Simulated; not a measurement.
# Br8Rb2, HSE06: a self-consistent calculation at fixed positions

Program: an electronic-structure code (development build), plane waves with its own PAW datasets. The cell is a known structure type with other elements put in, then strained and with its atoms displaced. It was generated, and needn't be a real material.

## Input

Lengths are in Å, energies in eV and positions fractional. Keys for the starting density, mixing and convergence are left out.

```yaml
crystal:
  lattice:
    - [-4.68536, 4.818469, 4.086426]
    - [4.602275, -4.811107, 3.986124]
    - [4.341727, 4.467474, -4.078262]
  atoms:
    - { symbol: Br, position: [0.362954, 0.792745, 0.550655] }
    - { symbol: Br, position: [0.820113, 0.757066, 0.455649] }
    - { symbol: Br, position: [0.745032, 0.799434, 0.932121] }
    - { symbol: Br, position: [0.807797, 0.360894, 0.056339] }
    - { symbol: Br, position: [0.629074, 0.197562, 0.436891] }
    - { symbol: Br, position: [0.183236, 0.627465, 0.934034] }
    - { symbol: Br, position: [0.252501, 0.197653, 0.05715] }
    - { symbol: Br, position: [0.202214, 0.246241, 0.556456] }
    - { symbol: Rb, position: [0.121057, 0.86704, 0.249762] }
    - { symbol: Rb, position: [0.893111, 0.125267, 0.744653] }
kpoints:
  mp_grid: { grid: [2, 2, 2], shift: [0, 0, 0] }
magnetization:
  spin_polarized: false
scf:
  occupations: { method: fermi_dirac }
hamiltonian:
  pseudopotentials: { kind: paw }
  xc: hse06
basis:
  ecutwfc: 420
```

## Result

The hybrid ran on the mesh above. Its free energy and density were then corrected to a 3×3×3 mesh, by adding the change that a PBE run showed between the two meshes.

- Free energy: -28816.4953 eV per cell, -2881.6495 eV per atom (its zero depends on the PAW datasets)
- Valence electrons: 74
- k-points at the start of the run: 8
- Spin: not polarised

Electrons near each atom are the smooth valence density's integral over a sphere (radii in Å: Br 1.40, Rb 1.40). The spheres may overlap, only waves up to 11 Å⁻¹ are summed, and the values aren't ionic charges.

| Atom | Electrons |
|---|---|
| Br 1 | 5.85 |
| Br 2 | 5.90 |
| Br 3 | 5.85 |
| Br 4 | 5.86 |
| Br 5 | 5.84 |
| Br 6 | 5.88 |
| Br 7 | 5.87 |
| Br 8 | 5.88 |
| Rb 9 | 7.64 |
| Rb 10 | 7.65 |

Long-wave Fourier components of the smooth valence density, as its integral over the cell times exp(-iG·r), in electrons:

| h k l | d, Å | Re | Im |
|---|---|---|---|
| 1 -1 0 | 6.684 | 1.05 | -0.57 |
| 0 0 1 | 6.199 | -0.63 | 0.66 |
| 1 0 0 | 6.088 | 11.4 | -0.85 |
| 0 1 -1 | 6.084 | -10.3 | -0.39 |
| 1 0 -1 | 6.048 | 10.4 | -0.51 |
| 0 1 0 | 5.926 | 9.50 | 0.10 |
| 1 -1 1 | 4.633 | -17.5 | 1.81 |
| 1 -1 -1 | 4.462 | 16.0 | -1.34 |
| 1 1 -1 | 4.036 | -1.83 | 0.00 |
| 2 -1 0 | 3.773 | 2.34 | 0.21 |
| 1 -2 1 | 3.741 | 0.30 | 0.66 |
| 2 -1 -1 | 3.716 | -1.03 | -0.42 |
| 1 -2 0 | 3.658 | 2.80 | 0.39 |
| 0 1 -2 | 3.590 | 1.51 | 0.13 |

This state isn't known to be the ground state.
